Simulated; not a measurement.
# ZnWPd6Sr2, a composed functional: a self-consistent calculation at fixed positions

Program: an electronic-structure code (development build), plane waves with its own PAW datasets. The cell is a known structure type with other elements put in, at an estimated volume. It was generated, and needn't be a real material.

## Input

Lengths are in Å, energies in eV and positions fractional. Keys for the starting density, mixing and convergence are left out.

```yaml
crystal:
  lattice:
    - [0.0, 4.435691, 4.435691]
    - [4.435691, 0.0, 4.435691]
    - [4.435691, 4.435691, 0.0]
  atoms:
    - { symbol: Zn, position: [0.5, 0.5, 0.5] }
    - { symbol: W, position: [0.0, 0.0, 0.0] }
    - { symbol: Pd, position: [0.725, 0.275, 0.275] }
    - { symbol: Pd, position: [0.275, 0.725, 0.275] }
    - { symbol: Pd, position: [0.275, 0.725, 0.725] }
    - { symbol: Pd, position: [0.725, 0.275, 0.725] }
    - { symbol: Pd, position: [0.275, 0.275, 0.725] }
    - { symbol: Pd, position: [0.725, 0.725, 0.275] }
    - { symbol: Sr, position: [0.25, 0.25, 0.25] }
    - { symbol: Sr, position: [0.75, 0.75, 0.75] }
kpoints:
  mp_grid: { grid: [2, 2, 2], shift: [0, 0, 0] }
magnetization:
  spin_polarized: false
scf:
  occupations: { method: fermi_dirac, width: 0.0392 }
hamiltonian:
  pseudopotentials: { kind: paw }
  xc: { preset: r2scan0, exx: 0.24 }
basis:
  ecutwfc: 500
```

## Result

The hybrid ran on the mesh above. Its free energy and density were then corrected to a 4×4×4 mesh, by adding the change that an r2SCAN run showed between the two meshes.

- Free energy: -62726.8632 eV per cell, -6272.6863 eV per atom (its zero depends on the PAW datasets)
- Valence electrons: 154
- k-points at the start of the run: 3
- Spin: not polarised

Electrons near each atom are the smooth valence density's integral over a sphere (radii in Å: Zn 1.40, W 1.40, Pd 1.40, Sr 1.40). The spheres may overlap, only waves up to 11 Å⁻¹ are summed, and the values aren't ionic charges.

| Atom | Electrons |
|---|---|
| Zn 1 | 15.90 |
| W 2 | 12.77 |
| Pd 3 | 17.91 |
| Pd 4 | 17.91 |
| Pd 5 | 17.91 |
| Pd 6 | 17.91 |
| Pd 7 | 17.91 |
| Pd 8 | 17.91 |
| Sr 9 | 8.09 |
| Sr 10 | 8.09 |

Long-wave Fourier components of the smooth valence density, as its integral over the cell times exp(-iG·r), in electrons:

| h k l | d, Å | Re | Im |
|---|---|---|---|
| 0 0 1 | 5.122 | -13.9 | 0.00 |
| 0 1 0 | 5.122 | -13.9 | 0.00 |
| 1 0 0 | 5.122 | -13.9 | 0.00 |
| 1 1 1 | 5.122 | -13.9 | 0.00 |
| 0 1 1 | 4.436 | 37.6 | 0.00 |
| 1 0 1 | 4.436 | 37.6 | 0.00 |
| 1 1 0 | 4.436 | 37.6 | 0.00 |
| 0 1 -1 | 3.136 | 4.09 | 0.00 |
| 1 0 -1 | 3.136 | 4.09 | 0.00 |
| 1 1 2 | 3.136 | 4.09 | 0.00 |
| 1 -1 0 | 3.136 | 4.09 | 0.00 |
| 1 2 1 | 3.136 | 4.09 | 0.00 |
| 2 1 1 | 3.136 | 4.09 | 0.00 |
| 0 1 2 | 2.675 | 1.41 | 0.00 |

This state isn't known to be the ground state.
